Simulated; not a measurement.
# Mn4C4O12, PBE +U: a self-consistent calculation at fixed positions

Program: an electronic-structure code (development build), plane waves with its own PAW datasets. The cell matches entry 9000097 of the Crystallography Open Database, at 0.969 times its volume per atom.

## Input

Lengths are in Å, energies in eV and positions fractional. Keys for the starting density, mixing and convergence are left out.

```yaml
crystal:
  lattice:
    - [2.36353027, 1.36458485, 5.1666373]
    - [-2.36353027, 1.36458485, 5.1666373]
    - [0.0, -5.45833941, 10.3332746]
  atoms:
    - { symbol: Mn, position: [0.0, 0.0, 0.0] }
    - { symbol: Mn, position: [0.0, 0.0, 0.5] }
    - { symbol: Mn, position: [0.5, 0.5, 0.25] }
    - { symbol: Mn, position: [0.5, 0.5, 0.75] }
    - { symbol: C, position: [0.25, 0.25, 0.125] }
    - { symbol: C, position: [0.25, 0.25, 0.625] }
    - { symbol: C, position: [0.75, 0.75, 0.375] }
    - { symbol: C, position: [0.75, 0.75, 0.875] }
    - { symbol: O, position: [0.5192, 0.9808, 0.125] }
    - { symbol: O, position: [0.5192, 0.9808, 0.625] }
    - { symbol: O, position: [0.25, 0.5192, 0.4904] }
    - { symbol: O, position: [0.25, 0.5192, 0.9904] }
    - { symbol: O, position: [0.9808, 0.25, 0.2596] }
    - { symbol: O, position: [0.9808, 0.25, 0.7596] }
    - { symbol: O, position: [0.4808, 0.0192, 0.375] }
    - { symbol: O, position: [0.4808, 0.0192, 0.875] }
    - { symbol: O, position: [0.75, 0.4808, 0.0096] }
    - { symbol: O, position: [0.75, 0.4808, 0.5096] }
    - { symbol: O, position: [0.0192, 0.75, 0.2404] }
    - { symbol: O, position: [0.0192, 0.75, 0.7404] }
kpoints:
  mp_grid: { grid: [5, 5, 3], shift: [0.5, 0.5, 0.5] }
magnetization:
  spin_polarized: true
scf:
  occupations: { method: fermi_dirac }
hamiltonian:
  pseudopotentials: { kind: paw }
  xc: pbe
  hubbard:
    projectors: all-electron-ortho-atomic
    sites: [{ species: Mn, l: d, u_eff: 5.15 }]
basis:
  ecutwfc: 420
```

## Result

- Free energy: -23404.0374 eV per cell, -1170.2019 eV per atom (its zero depends on the PAW datasets)
- Energy extrapolated to zero smearing: -23404.0374 eV per cell
- Valence electrons: 148
- k-points at the start of the run: 38 (the crystal's symmetry wasn't imposed)
- Spin: collinear
- Total spin moment of the cell: about 0.0 μB

Electrons near each atom are the smooth valence density's integral over a sphere (radii in Å: Mn 1.40, C 1.06, O 0.95). The spheres may overlap, only waves up to 11 Å⁻¹ are summed, and the values aren't ionic charges. The spin moments are the program's own, from other spheres that don't overlap.

| Atom | Electrons | Spin moment, μB |
|---|---|---|
| Mn 1 | 14.08 | 4.27 |
| Mn 2 | 14.08 | 4.27 |
| Mn 3 | 14.08 | -4.27 |
| Mn 4 | 14.08 | -4.27 |
| C 5 | 6.14 | 0.00 |
| C 6 | 6.14 | 0.00 |
| C 7 | 6.14 | 0.00 |
| C 8 | 6.14 | 0.00 |
| O 9 | 6.02 | 0.00 |
| O 10 | 6.02 | 0.00 |
| O 11 | 6.02 | 0.00 |
| O 12 | 6.02 | 0.00 |
| O 13 | 6.02 | 0.00 |
| O 14 | 6.02 | 0.00 |
| O 15 | 6.02 | 0.00 |
| O 16 | 6.02 | 0.00 |
| O 17 | 6.02 | 0.00 |
| O 18 | 6.02 | 0.00 |
| O 19 | 6.02 | 0.00 |
| O 20 | 6.02 | 0.00 |

Long-wave Fourier components of the smooth valence density, as its integral over the cell times exp(-iG·r), in electrons:

| h k l | d, Å | Re | Im |
|---|---|---|---|
| 1 1 0 | 3.620 | 20.7 | 0.00 |
| 0 1 2 | 3.620 | 20.7 | 0.00 |
| 1 0 2 | 3.620 | 20.7 | 0.00 |
| 1 1 4 | 2.814 | 60.1 | 0.00 |
| 1 2 2 | 2.814 | 60.1 | 0.00 |
| 2 1 2 | 2.814 | 60.1 | 0.00 |
| 2 2 4 | 2.583 | -17.6 | 0.00 |
| 0 1 -2 | 2.364 | 23.0 | 0.00 |
| 1 0 -2 | 2.364 | 23.0 | 0.00 |
| 1 -1 0 | 2.364 | 23.0 | 0.00 |
| 0 1 4 | 2.149 | -29.8 | 0.00 |
| 1 0 4 | 2.149 | 29.8 | 0.00 |
| 1 2 0 | 2.149 | -29.8 | 0.00 |
| 2 1 0 | 2.149 | 29.8 | 0.00 |

This state isn't known to be the ground state.
